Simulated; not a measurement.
# Te3La2, LDA: a self-consistent calculation at fixed positions

Program: an electronic-structure code (development build), plane waves with its own PAW datasets. The cell is a crystal's, with a point defect. It was generated, and needn't be a real material.

## Input

Lengths are in Å, energies in eV and positions fractional. Keys for the starting density, mixing and convergence are left out.

```yaml
crystal:
  lattice:
    - [4.518865, -0.000137, -0.000175]
    - [-0.000137, 4.520291, 0.000644]
    - [-0.000353, 0.001296, 9.102087]
  atoms:
    - { symbol: Te, position: [0.017716, 0.980287, 0.018725] }
    - { symbol: Te, position: [0.555122, 0.494184, 0.011964] }
    - { symbol: Te, position: [0.997937, 0.484306, 0.374595] }
    - { symbol: La, position: [0.474249, 0.001683, 0.262607] }
    - { symbol: La, position: [0.023244, 0.531981, 0.731492] }
kpoints:
  mp_grid: { grid: [4, 4, 2], shift: [0.5, 0.5, 0.0] }
magnetization:
  spin_polarized: false
scf:
  occupations: { method: fermi_dirac }
  lower_state_search: "off"
hamiltonian:
  pseudopotentials: { kind: paw }
  xc: lda
basis:
  ecutwfc: 420
```

## Result

- Free energy: -32638.5029 eV per cell, -6527.7006 eV per atom (its zero depends on the PAW datasets)
- Energy extrapolated to zero smearing: -32638.4306 eV per cell
- Valence electrons: 70
- k-points at the start of the run: 16
- Spin: not polarised

Electrons near each atom are the smooth valence density's integral over a sphere (radii in Å: Te 1.40, La 1.40). The spheres may overlap, only waves up to 11 Å⁻¹ are summed, and the values aren't ionic charges.

| Atom | Electrons |
|---|---|
| Te 1 | 14.18 |
| Te 2 | 14.16 |
| Te 3 | 14.20 |
| La 4 | 8.22 |
| La 5 | 8.13 |

Long-wave Fourier components of the smooth valence density, as its integral over the cell times exp(-iG·r), in electrons:

| h k l | d, Å | Re | Im |
|---|---|---|---|
| 0 0 1 | 9.102 | 17.4 | -13.6 |
| 0 0 2 | 4.551 | 11.1 | 7.25 |
| 0 1 0 | 4.520 | -12.2 | 1.08 |
| 1 0 0 | 4.519 | 13.0 | 0.91 |
| 0 1 1 | 4.049 | 6.40 | -2.23 |
| 0 1 -1 | 4.048 | 10.2 | 5.65 |
| 1 0 -1 | 4.048 | -8.05 | -0.15 |
| 1 0 1 | 4.047 | -7.81 | 5.55 |
| 0 1 2 | 3.208 | 0.97 | -9.16 |
| 1 0 -2 | 3.207 | 0.39 | -3.93 |
| 0 1 -2 | 3.207 | -1.82 | 9.20 |
| 1 0 2 | 3.207 | 0.53 | 11.1 |
| 1 -1 0 | 3.196 | 0.12 | -6.20 |
| 1 1 0 | 3.196 | 0.90 | -3.15 |

This state isn't known to be the ground state.
